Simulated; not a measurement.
# YBaFe2O5, PBE with spin-orbit coupling: a self-consistent calculation at fixed positions

Program: an electronic-structure code (development build), plane waves with its own PAW datasets. The cell is strained, with displaced atoms. It was generated, and needn't be a real material.

## Input

Lengths are in Å, energies in eV and positions fractional. Keys for the starting density, mixing and convergence are left out.

```yaml
crystal:
  lattice:
    - [3.932045, -0.041939, 0.02452]
    - [-0.041783, 3.939507, 0.004633]
    - [0.047199, 0.008951, 7.63019]
  atoms:
    - { symbol: "Y", position: [0.962353, 0.031878, 0.495084] }
    - { symbol: Ba, position: [0.965905, 0.001631, 0.987458] }
    - { symbol: Fe, position: [0.508958, 0.522011, 0.25574] }
    - { symbol: Fe, position: [0.501604, 0.456069, 0.727519] }
    - { symbol: O, position: [0.526268, 0.517324, 0.976248] }
    - { symbol: O, position: [0.490326, 0.964893, 0.316205] }
    - { symbol: O, position: [0.51057, 0.001902, 0.700993] }
    - { symbol: O, position: [0.015622, 0.509541, 0.320167] }
    - { symbol: O, position: [0.01479, 0.489739, 0.668647] }
kpoints:
  mp_grid: { grid: [5, 5, 3], shift: [0.5, 0.0, 0.0] }
magnetization:
  noncollinear: true
  spin_orbit: true
scf:
  occupations: { method: gaussian, width: 0.0513 }
hamiltonian:
  pseudopotentials: { kind: paw_fr }
  xc: pbe
basis:
  ecutwfc: 420
```

## Result

- Free energy: -21606.8330 eV per cell, -2400.7592 eV per atom (its zero depends on the PAW datasets)
- Energy extrapolated to zero smearing: -21606.8231 eV per cell
- Valence electrons: 83
- k-points at the start of the run: 38
- Spin: spinor wavefunctions, with every site's spin moment under 0.01 μB

Electrons near each atom are the smooth valence density's integral over a sphere (radii in Å: Y 1.40, Ba 1.40, Fe 1.40, O 0.95). The spheres may overlap, only waves up to 11 Å⁻¹ are summed, and the values aren't ionic charges.

| Atom | Electrons |
|---|---|
| Y 1 | 8.95 |
| Ba 2 | 7.41 |
| Fe 3 | 16.07 |
| Fe 4 | 16.37 |
| O 5 | 5.62 |
| O 6 | 5.68 |
| O 7 | 5.69 |
| O 8 | 5.65 |
| O 9 | 5.67 |

Long-wave Fourier components of the smooth valence density, as the integral over the cell of the density times exp(-iG·r), in electrons:

| h k l | d, Å | Re | Im |
|---|---|---|---|
| 0 0 1 | 7.630 | -7.62 | 1.10 |
| 0 1 0 | 3.939 | -18.6 | -1.55 |
| 1 0 0 | 3.931 | -19.1 | 3.46 |
| 0 0 2 | 3.815 | -21.9 | 0.49 |
| 1 0 1 | 3.512 | -5.55 | -0.10 |
| 0 1 1 | 3.504 | 3.19 | 2.11 |
| 0 1 -1 | 3.496 | -9.77 | 1.37 |
| 1 0 -1 | 3.477 | -5.13 | 1.49 |
| 1 -1 0 | 2.813 | 15.9 | 2.09 |
| 1 0 2 | 2.755 | 25.9 | 2.78 |
| 1 1 0 | 2.753 | 15.9 | 0.29 |
| 0 1 2 | 2.744 | 20.6 | 2.80 |
| 0 1 -2 | 2.737 | 24.7 | -2.34 |
| 1 0 -2 | 2.721 | 25.7 | 1.37 |

This state isn't known to be the ground state.
